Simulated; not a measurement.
# Si2F8, revPBE: a self-consistent calculation at fixed positions

Program: an electronic-structure code (development build), plane waves with its own PAW datasets. The cell is a crystal's, with a point defect. It was generated, and needn't be a real material.

## Input

Lengths are in Å, energies in eV and positions fractional. Keys for the starting density, mixing and convergence are left out.

```yaml
crystal:
  lattice:
    - [-0.018253, 5.330847, 5.410361]
    - [2.743521, -2.70274, 2.73337]
    - [2.763627, 2.703666, -2.75255]
  atoms:
    - { symbol: Si, position: [0.001398, 0.991061, 0.004479] }
    - { symbol: F, position: [0.50853, 0.485875, 0.506684] }
    - { symbol: F, position: [0.174999, 0.164405, 0.159283] }
    - { symbol: Si, position: [0.673734, 0.686006, 0.684075] }
    - { symbol: F, position: [0.325627, 0.669746, 0.668288] }
    - { symbol: F, position: [0.823728, 0.176053, 0.175955] }
    - { symbol: F, position: [0.999631, 0.995863, 0.648933] }
    - { symbol: F, position: [0.499405, 0.511585, 0.161816] }
    - { symbol: F, position: [0.997413, 0.657595, 0.993651] }
    - { symbol: F, position: [0.49987, 0.160697, 0.508129] }
kpoints:
  mp_grid: { grid: [3, 4, 4], shift: [0.5, 0.0, 0.5] }
magnetization:
  spin_polarized: false
scf:
  occupations: { method: fermi_dirac }
  lower_state_search: "off"
hamiltonian:
  pseudopotentials: { kind: paw }
  xc: revpbe
basis:
  ecutwfc: 420
```

## Result

- Free energy: -7744.7692 eV per cell, -774.4769 eV per atom (its zero depends on the PAW datasets)
- Energy extrapolated to zero smearing: -7744.6528 eV per cell
- Valence electrons: 64
- k-points at the start of the run: 24
- Spin: not polarised

Electrons near each atom are the smooth valence density's integral over a sphere (radii in Å: Si 1.40, F 0.96). The spheres may overlap, only waves up to 11 Å⁻¹ are summed, and the values aren't ionic charges.

| Atom | Electrons |
|---|---|
| Si 1 | 7.27 |
| F 2 | 6.84 |
| F 3 | 6.77 |
| Si 4 | 3.59 |
| F 5 | 6.56 |
| F 6 | 6.75 |
| F 7 | 6.74 |
| F 8 | 6.56 |
| F 9 | 6.81 |
| F 10 | 6.59 |

Long-wave Fourier components of the smooth valence density, as its integral over the cell times exp(-iG·r), in electrons:

| h k l | d, Å | Re | Im |
|---|---|---|---|
| 1 0 0 | 7.595 | -2.18 | -3.13 |
| 0 0 1 | 4.490 | -2.18 | -3.18 |
| 0 1 0 | 4.469 | -2.01 | -3.58 |
| 1 0 -1 | 3.886 | 13.1 | -0.54 |
| 1 1 0 | 3.859 | 20.6 | 4.06 |
| 0 1 -1 | 3.851 | 13.2 | 0.79 |
| 1 0 1 | 3.845 | 20.4 | 3.38 |
| 1 -1 0 | 3.844 | 13.4 | -1.19 |
| 2 0 0 | 3.797 | 19.5 | 3.34 |
| 1 1 -1 | 3.455 | -2.08 | -4.20 |
| 1 -1 1 | 3.414 | -1.45 | -3.22 |
| 2 0 -1 | 2.917 | -2.92 | -4.23 |
| 2 1 0 | 2.900 | -9.21 | 0.86 |
| 2 -1 0 | 2.887 | -2.34 | -4.05 |

This state isn't known to be the ground state.
